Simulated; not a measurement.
# LuFe2O4, r2SCAN with spin-orbit coupling: a self-consistent calculation at fixed positions

Program: an electronic-structure code (development build), plane waves with its own PAW datasets. The cell matches entry 9007824 of the Crystallography Open Database, at 0.981 times its volume per atom.

## Input

Lengths are in Å, energies in eV and positions fractional. Keys for the starting density, mixing and convergence are left out.

```yaml
crystal:
  lattice:
    - [3.418498, 0.0, 0.0]
    - [-1.709249, 2.960509, 0.0]
    - [0.0, -1.97367, 8.372539]
  atoms:
    - { symbol: Lu, position: [0.0, 0.0, 0.0] }
    - { symbol: Fe, position: [0.21518, 0.43036, 0.64554], spin: 4, spin_axis: [0.0, -0.22944, 0.97332] }
    - { symbol: Fe, position: [0.78482, 0.56964, 0.35446], spin: 4, spin_axis: [0.0, -0.22944, 0.97332] }
    - { symbol: O, position: [0.1281, 0.2562, 0.3843] }
    - { symbol: O, position: [0.8719, 0.7438, 0.6157] }
    - { symbol: O, position: [0.2926, 0.5852, 0.8778] }
    - { symbol: O, position: [0.7074, 0.4148, 0.1222] }
kpoints:
  mp_grid: { grid: [6, 6, 2], shift: [0.0, 0.5, 0.5] }
magnetization:
  noncollinear: true
  spin_orbit: true
scf:
  occupations: { method: fermi_dirac }
hamiltonian:
  pseudopotentials: { kind: paw_fr }
  xc: r2scan
basis:
  ecutwfc: 500
```

## Result

- Free energy: -25968.3264 eV per cell, -3709.7609 eV per atom (its zero depends on the PAW datasets)
- Energy extrapolated to zero smearing: -25968.2795 eV per cell
- Valence electrons: 81
- k-points at the start of the run: 21
- Spin: spinor wavefunctions
- Total spin moment of the cell: about (0.0, -2.1, 8.8) μB

Electrons near each atom are the smooth valence density's integral over a sphere (radii in Å: Lu 1.40, Fe 1.40, O 0.95). The spheres may overlap, only waves up to 11 Å⁻¹ are summed, and the values aren't ionic charges. The spin moments are the program's own, under a smooth weight round each atom that overlaps its neighbours', so an atom can show some of a neighbour's spin and they needn't add up to the total.

| Atom | Electrons | Spin moment (x, y, z), μB |
|---|---|---|
| Lu 1 | 23.10 | 0.00, -0.01, 0.03 |
| Fe 2 | 15.72 | 0.00, -0.87, 3.69 |
| Fe 3 | 15.72 | 0.00, -0.87, 3.69 |
| O 4 | 5.76 | 0.00, -0.19, 0.81 |
| O 5 | 5.76 | 0.00, -0.19, 0.81 |
| O 6 | 5.81 | 0.00, -0.07, 0.28 |
| O 7 | 5.81 | 0.00, -0.07, 0.28 |

Long-wave Fourier components of the smooth valence density, as its integral over the cell times exp(-iG·r), in electrons:

| h k l | d, Å | Re | Im |
|---|---|---|---|
| 0 0 1 | 8.373 | 4.74 | 0.00 |
| 0 0 2 | 4.186 | 15.1 | 0.00 |
| 0 1 -1 | 2.940 | 25.7 | 0.00 |
| 1 0 0 | 2.940 | 25.7 | 0.00 |
| 1 -1 0 | 2.940 | 25.7 | 0.00 |
| 0 1 0 | 2.881 | -11.1 | 0.00 |
| 1 0 -1 | 2.881 | -11.1 | 0.00 |
| 1 -1 1 | 2.881 | -11.1 | 0.00 |
| 0 0 3 | 2.791 | 35.6 | 0.00 |
| 0 1 -2 | 2.678 | 25.3 | 0.00 |
| 1 0 1 | 2.678 | 25.2 | 0.00 |
| 1 -1 -1 | 2.678 | 25.2 | 0.00 |
| 0 1 1 | 2.550 | 20.7 | 0.00 |
| 1 0 -2 | 2.550 | 20.7 | 0.00 |

This state isn't known to be the ground state.
